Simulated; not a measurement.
# Al4Bi2Mg2, r2SCAN: a self-consistent calculation at fixed positions

Program: an electronic-structure code (development build), plane waves with its own PAW datasets. The cell is a known structure type with other elements put in, then strained and with its atoms displaced. It was generated, and needn't be a real material.

## Input

Lengths are in Å, energies in eV and positions fractional. Keys for the starting density, mixing and convergence are left out.

```yaml
crystal:
  lattice:
    - [4.412787, 0.001256, 0.001032]
    - [2.204944, -5.09504, 0.001115]
    - [-0.001833, 0.000921, -7.837948]
  atoms:
    - { symbol: Al, position: [0.335735, 0.281374, 0.965733] }
    - { symbol: Al, position: [0.644902, 0.715689, 0.439444] }
    - { symbol: Al, position: [0.659068, 0.716748, 0.054253] }
    - { symbol: Al, position: [0.38582, 0.228809, 0.543997] }
    - { symbol: Bi, position: [0.82105, 0.442377, 0.733302] }
    - { symbol: Bi, position: [0.222539, 0.520252, 0.241197] }
    - { symbol: Mg, position: [0.039185, 0.86506, 0.777738] }
    - { symbol: Mg, position: [0.951578, 0.100624, 0.265153] }
kpoints:
  mp_grid: { grid: [5, 4, 3], shift: [0.5, 0.5, 0.5] }
magnetization:
  spin_polarized: false
scf:
  occupations: { method: fermi_dirac }
  lower_state_search: "off"
hamiltonian:
  pseudopotentials: { kind: paw }
  xc: r2scan
basis:
  ecutwfc: 500
```

## Result

- Free energy: -30832.5213 eV per cell, -3854.0652 eV per atom (its zero depends on the PAW datasets)
- Energy extrapolated to zero smearing: -30832.4587 eV per cell
- Valence electrons: 62
- k-points at the start of the run: 30
- Spin: not polarised

Electrons near each atom are the smooth valence density's integral over a sphere (radii in Å: Al 1.40, Bi 1.40, Mg 1.40). The spheres may overlap, only waves up to 11 Å⁻¹ are summed, and the values aren't ionic charges.

| Atom | Electrons |
|---|---|
| Al 1 | 2.07 |
| Al 2 | 2.00 |
| Al 3 | 1.97 |
| Al 4 | 1.98 |
| Bi 5 | 13.09 |
| Bi 6 | 13.18 |
| Mg 7 | 8.79 |
| Mg 8 | 8.81 |

Long-wave Fourier components of the smooth valence density, as its integral over the cell times exp(-iG·r), in electrons:

| h k l | d, Å | Re | Im |
|---|---|---|---|
| 0 0 1 | 7.838 | 0.14 | -0.69 |
| 0 1 0 | 5.096 | -10.8 | -1.34 |
| 0 1 -1 | 4.273 | 4.43 | 2.41 |
| 0 1 1 | 4.272 | -3.77 | 1.59 |
| 1 0 0 | 4.050 | 18.6 | -0.24 |
| 1 1 0 | 4.049 | 9.27 | 1.78 |
| 0 0 2 | 3.919 | -31.1 | 0.96 |
| 1 0 -1 | 3.599 | 13.3 | -4.66 |
| 1 1 -1 | 3.598 | -10.8 | 3.83 |
| 1 0 1 | 3.598 | -12.3 | 0.47 |
| 1 1 1 | 3.596 | 11.6 | 1.31 |
| 0 1 -2 | 3.107 | 7.03 | -4.37 |
| 0 1 2 | 3.106 | 3.77 | 5.89 |
| 1 0 -2 | 2.817 | -18.4 | -2.52 |

This state isn't known to be the ground state.
